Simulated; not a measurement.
# Zr4Si2, r2SCAN: a self-consistent calculation at fixed positions

Program: an electronic-structure code (development build), plane waves with its own PAW datasets. The cell is strained, with displaced atoms. It was generated, and needn't be a real material.

## Input

Lengths are in Å, energies in eV and positions fractional. Keys for the starting density, mixing and convergence are left out.

```yaml
crystal:
  lattice:
    - [0.03798, 0.061088, 5.342873]
    - [3.447693, -3.284641, 2.657007]
    - [3.343219, 3.218147, -2.609574]
  atoms:
    - { symbol: Zr, position: [0.629069, 0.43616, 0.796302] }
    - { symbol: Zr, position: [0.169595, 0.141958, 0.477969] }
    - { symbol: Zr, position: [0.382576, 0.43357, 0.232535] }
    - { symbol: Zr, position: [0.758824, 0.79221, 0.473337] }
    - { symbol: Si, position: [0.257912, 0.036656, 0.023478] }
    - { symbol: Si, position: [0.765796, 0.020675, 0.98855] }
kpoints:
  mp_grid: { grid: [4, 4, 4], shift: [0.5, 0.5, 0.5] }
magnetization:
  spin_polarized: false
scf:
  occupations: { method: fermi_dirac }
  lower_state_search: "off"
hamiltonian:
  pseudopotentials: { kind: paw }
  xc: r2scan
basis:
  ecutwfc: 500
```

## Result

- Free energy: -18059.7475 eV per cell, -3009.9579 eV per atom (its zero depends on the PAW datasets)
- Energy extrapolated to zero smearing: -18059.6915 eV per cell
- Valence electrons: 56
- k-points at the start of the run: 32
- Spin: not polarised

Electrons near each atom are the smooth valence density's integral over a sphere (radii in Å: Zr 1.40, Si 1.40). The spheres may overlap, only waves up to 11 Å⁻¹ are summed, and the values aren't ionic charges.

| Atom | Electrons |
|---|---|
| Zr 1 | 10.26 |
| Zr 2 | 10.17 |
| Zr 3 | 10.20 |
| Zr 4 | 10.09 |
| Si 5 | 3.75 |
| Si 6 | 3.75 |

Long-wave Fourier components of the smooth valence density, as its integral over the cell times exp(-iG·r), in electrons:

| h k l | d, Å | Re | Im |
|---|---|---|---|
| 0 1 0 | 4.766 | -3.49 | -6.41 |
| 0 0 1 | 4.671 | -8.99 | -3.21 |
| 1 1 0 | 4.228 | -0.14 | -0.76 |
| 1 0 0 | 4.190 | -7.17 | 1.43 |
| 1 0 -1 | 4.169 | 4.72 | 0.14 |
| 1 1 -1 | 4.096 | 3.58 | -0.86 |
| 0 1 1 | 3.395 | -5.35 | -3.71 |
| 0 1 -1 | 3.281 | -5.58 | -1.93 |
| 2 1 -1 | 2.671 | 15.1 | 8.87 |
| 1 2 0 | 2.645 | -12.6 | -10.5 |
| 1 -1 -1 | 2.640 | -14.4 | 3.20 |
| 1 1 1 | 2.636 | 13.8 | 6.47 |
| 1 -1 0 | 2.617 | 16.1 | -2.89 |
| 1 0 1 | 2.599 | -10.5 | 0.21 |

This state isn't known to be the ground state.
